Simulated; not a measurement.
# Pd4In4Ca4, PBE with spin-orbit coupling: a self-consistent calculation at fixed positions

Program: an electronic-structure code (development build), plane waves with its own PAW datasets. The cell is a known structure type with other elements put in, at an estimated volume. It was generated, and needn't be a real material.

## Input

Lengths are in Å, energies in eV and positions fractional. Keys for the starting density, mixing and convergence are left out.

```yaml
crystal:
  lattice:
    - [7.305839, 0.0, 0.0]
    - [0.0, 4.387518, 0.0]
    - [0.0, 0.0, 8.385658]
  atoms:
    - { symbol: Pd, position: [0.2702, 0.25, 0.3759] }
    - { symbol: Pd, position: [0.2298, 0.75, 0.8759] }
    - { symbol: Pd, position: [0.7702, 0.25, 0.1241] }
    - { symbol: Pd, position: [0.7298, 0.75, 0.6241] }
    - { symbol: In, position: [0.1484, 0.25, 0.065] }
    - { symbol: In, position: [0.3516, 0.75, 0.565] }
    - { symbol: In, position: [0.6484, 0.25, 0.435] }
    - { symbol: In, position: [0.8516, 0.75, 0.935] }
    - { symbol: Ca, position: [0.0291, 0.25, 0.6787] }
    - { symbol: Ca, position: [0.4709, 0.75, 0.1787] }
    - { symbol: Ca, position: [0.5291, 0.25, 0.8213] }
    - { symbol: Ca, position: [0.9709, 0.75, 0.3213] }
kpoints:
  mp_grid: { grid: [3, 4, 2], shift: [0.0, 0.5, 0.5] }
magnetization:
  noncollinear: true
  spin_orbit: true
scf:
  occupations: { method: gaussian, width: 0.0455 }
hamiltonian:
  pseudopotentials: { kind: paw_fr }
  xc: pbe
basis:
  ecutwfc: 420
```

## Result

- Free energy: -57574.5366 eV per cell, -4797.8781 eV per atom (its zero depends on the PAW datasets)
- Energy extrapolated to zero smearing: -57574.5311 eV per cell
- Valence electrons: 164
- k-points at the start of the run: 4
- Spin: spinor wavefunctions, with every site's spin moment under 0.01 μB

Electrons near each atom are the smooth valence density's integral over a sphere (radii in Å: Pd 1.40, In 1.40, Ca 1.40). The spheres may overlap, only waves up to 11 Å⁻¹ are summed, and the values aren't ionic charges.

| Atom | Electrons |
|---|---|
| Pd 1 | 17.32 |
| Pd 2 | 17.32 |
| Pd 3 | 17.32 |
| Pd 4 | 17.32 |
| In 5 | 11.57 |
| In 6 | 11.57 |
| In 7 | 11.57 |
| In 8 | 11.57 |
| Ca 9 | 8.45 |
| Ca 10 | 8.45 |
| Ca 11 | 8.45 |
| Ca 12 | 8.45 |

Long-wave Fourier components of the smooth valence density, as its integral over the cell times exp(-iG·r), in electrons:

| h k l | d, Å | Re | Im |
|---|---|---|---|
| 1 0 1 | 5.508 | 15.6 | 0.00 |
| 1 0 -1 | 5.508 | 15.6 | 0.00 |
| 0 0 2 | 4.193 | 9.10 | 0.00 |
| 0 1 1 | 3.888 | -29.1 | 0.00 |
| 0 1 -1 | 3.888 | 29.1 | 0.00 |
| 2 0 0 | 3.653 | -37.9 | 0.00 |
| 1 0 2 | 3.636 | 28.6 | 0.00 |
| 1 0 -2 | 3.636 | -28.6 | 0.00 |
| 1 1 1 | 3.432 | 13.3 | 0.00 |
| 1 1 -1 | 3.432 | 13.3 | 0.00 |
| 1 -1 1 | 3.432 | -13.3 | 0.00 |
| 1 -1 -1 | 3.432 | -13.3 | 0.00 |
| 2 0 1 | 3.349 | 4.18 | 0.00 |
| 2 0 -1 | 3.349 | -4.18 | 0.00 |

This state isn't known to be the ground state.
